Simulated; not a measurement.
# Ti2S6Ba2, PBE: a self-consistent calculation at fixed positions

Program: an electronic-structure code (development build), plane waves with its own PAW datasets. The cell matches entry 7221351 of the Crystallography Open Database, at 1.040 times its volume per atom.

## Input

Lengths are in Å, energies in eV and positions fractional. Keys for the starting density, mixing and convergence are left out.

```yaml
crystal:
  lattice:
    - [6.84458984, 0.0, 0.0]
    - [-3.42229492, 5.92759108, 0.0]
    - [0.0, 0.0, 5.87402781]
  atoms:
    - { symbol: Ti, position: [0.0, 0.0, 0.0] }
    - { symbol: Ti, position: [0.0, 0.0, 0.5] }
    - { symbol: S, position: [0.1655, 0.331, 0.25] }
    - { symbol: S, position: [0.8345, 0.1655, 0.75] }
    - { symbol: S, position: [0.669, 0.8345, 0.25] }
    - { symbol: S, position: [0.8345, 0.669, 0.75] }
    - { symbol: S, position: [0.1655, 0.8345, 0.25] }
    - { symbol: S, position: [0.331, 0.1655, 0.75] }
    - { symbol: Ba, position: [0.3333, 0.6667, 0.75] }
    - { symbol: Ba, position: [0.6666, 0.3333, 0.25] }
kpoints:
  mp_grid: { grid: [3, 3, 3], shift: [0.0, 0.0, 0.5] }
magnetization:
  spin_polarized: false
scf:
  occupations: { method: fermi_dirac, width: 0.0224 }
hamiltonian:
  pseudopotentials: { kind: paw }
  xc: pbe
basis:
  ecutwfc: 420
```

## Result

- Free energy: -22327.6034 eV per cell, -2232.7603 eV per atom (its zero depends on the PAW datasets)
- Energy extrapolated to zero smearing: -22327.6012 eV per cell
- Valence electrons: 80
- k-points at the start of the run: 8
- Spin: not polarised

Electrons near each atom are the smooth valence density's integral over a sphere (radii in Å: Ti 1.40, S 1.32, Ba 1.40). The spheres may overlap, only waves up to 11 Å⁻¹ are summed, and the values aren't ionic charges.

| Atom | Electrons |
|---|---|
| Ti 1 | 11.04 |
| Ti 2 | 11.04 |
| S 3 | 5.35 |
| S 4 | 5.35 |
| S 5 | 5.35 |
| S 6 | 5.35 |
| S 7 | 5.35 |
| S 8 | 5.35 |
| Ba 9 | 7.29 |
| Ba 10 | 7.29 |

Long-wave Fourier components of the smooth valence density, as its integral over the cell times exp(-iG·r), in electrons:

| h k l | d, Å | Re | Im |
|---|---|---|---|
| 0 1 0 | 5.928 | 18.5 | 0.00 |
| 1 0 0 | 5.928 | 18.5 | 0.00 |
| 1 -1 0 | 5.928 | 18.5 | 0.00 |
| 0 1 1 | 4.172 | -2.52 | 0.00 |
| 0 1 -1 | 4.172 | 2.52 | 0.00 |
| 1 0 1 | 4.172 | 2.51 | 0.00 |
| 1 0 -1 | 4.172 | -2.51 | 0.00 |
| 1 -1 1 | 4.172 | -2.51 | 0.00 |
| 1 -1 -1 | 4.172 | 2.51 | 0.00 |
| 1 1 0 | 3.422 | 17.7 | 0.00 |
| 1 -2 0 | 3.422 | 17.7 | 0.00 |
| 2 -1 0 | 3.422 | 17.7 | 0.01 |
| 0 2 0 | 2.964 | 3.18 | 0.00 |
| 2 0 0 | 2.964 | 3.19 | 0.00 |

This state isn't known to be the ground state.
